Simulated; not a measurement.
# Pb2Ni3S2, r2SCAN +U: a self-consistent calculation at fixed positions

Program: an electronic-structure code (development build), plane waves with its own PAW datasets. The cell is strained, with displaced atoms. It was generated, and needn't be a real material.

## Input

Lengths are in Å, energies in eV and positions fractional. Keys for the starting density, mixing and convergence are left out.

```yaml
crystal:
  lattice:
    - [2.744594, -1.5348, -4.346345]
    - [-0.025818, 3.154509, -4.392172]
    - [2.762487, 1.515319, 4.36419]
  atoms:
    - { symbol: Pb, position: [0.992341, 0.00376, 0.99109] }
    - { symbol: Pb, position: [0.499174, 0.509534, 0.495444] }
    - { symbol: Ni, position: [0.494467, 0.99795, 0.495889] }
    - { symbol: Ni, position: [0.008621, 0.490857, 0.487278] }
    - { symbol: Ni, position: [0.994212, 0.001198, 0.498682] }
    - { symbol: S, position: [0.286751, 0.289026, 0.857277] }
    - { symbol: S, position: [0.720235, 0.704408, 0.1447] }
kpoints:
  mp_grid: { grid: [4, 4, 4], shift: [0.0, 0.5, 0.5] }
magnetization:
  spin_polarized: true
scf:
  occupations: { method: fermi_dirac }
hamiltonian:
  pseudopotentials: { kind: paw }
  xc: r2scan
  hubbard:
    projectors: all-electron-ortho-atomic
    sites: [{ species: Ni, l: d, u_eff: 2.96 }]
basis:
  ecutwfc: 500
```

## Result

- Free energy: -43187.5820 eV per cell, -6169.6546 eV per atom (its zero depends on the PAW datasets)
- Energy extrapolated to zero smearing: -43187.5507 eV per cell
- Valence electrons: 94
- k-points at the start of the run: 32
- Spin: collinear
- Total spin moment of the cell: about 0.5 μB

Electrons near each atom are the smooth valence density's integral over a sphere (radii in Å: Pb 1.40, Ni 1.38, S 1.32). The spheres may overlap, only waves up to 11 Å⁻¹ are summed, and the values aren't ionic charges. The spin moments are the program's own, from other spheres that don't overlap.

| Atom | Electrons | Spin moment, μB |
|---|---|---|
| Pb 1 | 12.10 | 0.01 |
| Pb 2 | 12.16 | 0.00 |
| Ni 3 | 18.11 | 0.34 |
| Ni 4 | 18.08 | -0.30 |
| Ni 5 | 18.03 | 0.44 |
| S 6 | 5.53 | -0.01 |
| S 7 | 5.56 | 0.00 |

Long-wave Fourier components of the smooth valence density, as its integral over the cell times exp(-iG·r), in electrons:

| h k l | d, Å | Re | Im |
|---|---|---|---|
| 1 0 0 | 4.455 | 14.0 | -0.36 |
| 0 0 1 | 4.447 | -42.1 | -1.55 |
| 0 1 0 | 4.429 | 13.6 | -0.49 |
| 1 1 -1 | 4.367 | 14.1 | -0.67 |
| 0 1 -1 | 3.876 | -3.29 | -1.65 |
| 1 1 0 | 3.840 | -3.05 | -0.60 |
| 1 0 -1 | 3.779 | -2.96 | 1.54 |
| 1 0 1 | 2.753 | 3.26 | 0.71 |
| 1 -1 0 | 2.722 | 4.72 | 2.47 |
| 0 1 1 | 2.706 | 2.74 | 1.31 |
| 1 2 -1 | 2.703 | 4.48 | -0.66 |
| 1 1 -2 | 2.690 | 3.09 | 0.96 |
| 2 1 -1 | 2.681 | 4.35 | -3.64 |
| 1 -1 1 | 2.348 | 13.7 | -0.32 |

A later search on this cell and these settings reached a state 1.6 meV per atom lower, so the state above isn't the ground state.
